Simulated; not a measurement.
# H2Y2C, r2SCAN: a self-consistent calculation at fixed positions

Program: an electronic-structure code (development build), plane waves with its own PAW datasets. The cell is a slab in vacuum. It was generated, and needn't be a real material.

## Input

Lengths are in Å, energies in eV and positions fractional. Keys for the starting density, mixing and convergence are left out.

```yaml
crystal:
  lattice:
    - [3.702623, 0.0, 0.0]
    - [-0.114497, -5.966387, 0.0]
    - [0.0, 0.0, 11.342137]
  atoms:
    - { symbol: H, position: [0.406109, 0.566307, 0.049633] }
    - { symbol: H, position: [0.893822, 0.393016, 0.154554] }
    - { symbol: "Y", position: [0.358879, 0.256905, 0.077283] }
    - { symbol: "Y", position: [0.901896, 0.770402, 0.157115] }
    - { symbol: C, position: [0.436581, 0.006883, 0.242677] }
kpoints:
  mp_grid: { grid: [5, 3, 1], shift: [0.5, 0.0, 0.0] }
magnetization:
  spin_polarized: false
scf:
  occupations: { method: fermi_dirac }
  lower_state_search: "off"
hamiltonian:
  pseudopotentials: { kind: paw }
  xc: r2scan
basis:
  ecutwfc: 500
```

## Result

- Free energy: -7999.6117 eV per cell, -1599.9223 eV per atom (its zero depends on the PAW datasets)
- Energy extrapolated to zero smearing: -7999.5297 eV per cell
- Valence electrons: 28
- k-points at the start of the run: 8
- Spin: not polarised

Electrons near each atom are the smooth valence density's integral over a sphere (radii in Å: H 0.66, Y 1.40, C 1.06). The spheres may overlap, only waves up to 11 Å⁻¹ are summed, and the values aren't ionic charges.

| Atom | Electrons |
|---|---|
| H 1 | 0.71 |
| H 2 | 0.69 |
| Y 3 | 8.93 |
| Y 4 | 8.78 |
| C 5 | 3.35 |

Long-wave Fourier components of the smooth valence density, as its integral over the cell times exp(-iG·r), in electrons:

| h k l | d, Å | Re | Im |
|---|---|---|---|
| 0 0 1 | 11.342 | 16.3 | -18.5 |
| 0 1 0 | 5.966 | 2.93 | -0.42 |
| 0 0 2 | 5.671 | -1.71 | -16.7 |
| 0 1 1 | 5.280 | 1.44 | -6.09 |
| 0 1 -1 | 5.280 | -3.10 | 0.89 |
| 0 1 2 | 4.111 | -3.96 | -5.65 |
| 0 1 -2 | 4.111 | -4.40 | -6.14 |
| 0 0 3 | 3.781 | -6.67 | -6.00 |
| 1 0 0 | 3.702 | -1.71 | -2.39 |
| 1 0 1 | 3.519 | -1.27 | -2.51 |
| 1 0 -1 | 3.519 | -1.07 | -2.46 |
| 0 1 3 | 3.193 | -5.47 | -2.01 |
| 0 1 -3 | 3.193 | 3.31 | -8.90 |
| 1 -1 0 | 3.173 | 5.44 | -7.48 |

This state isn't known to be the ground state.
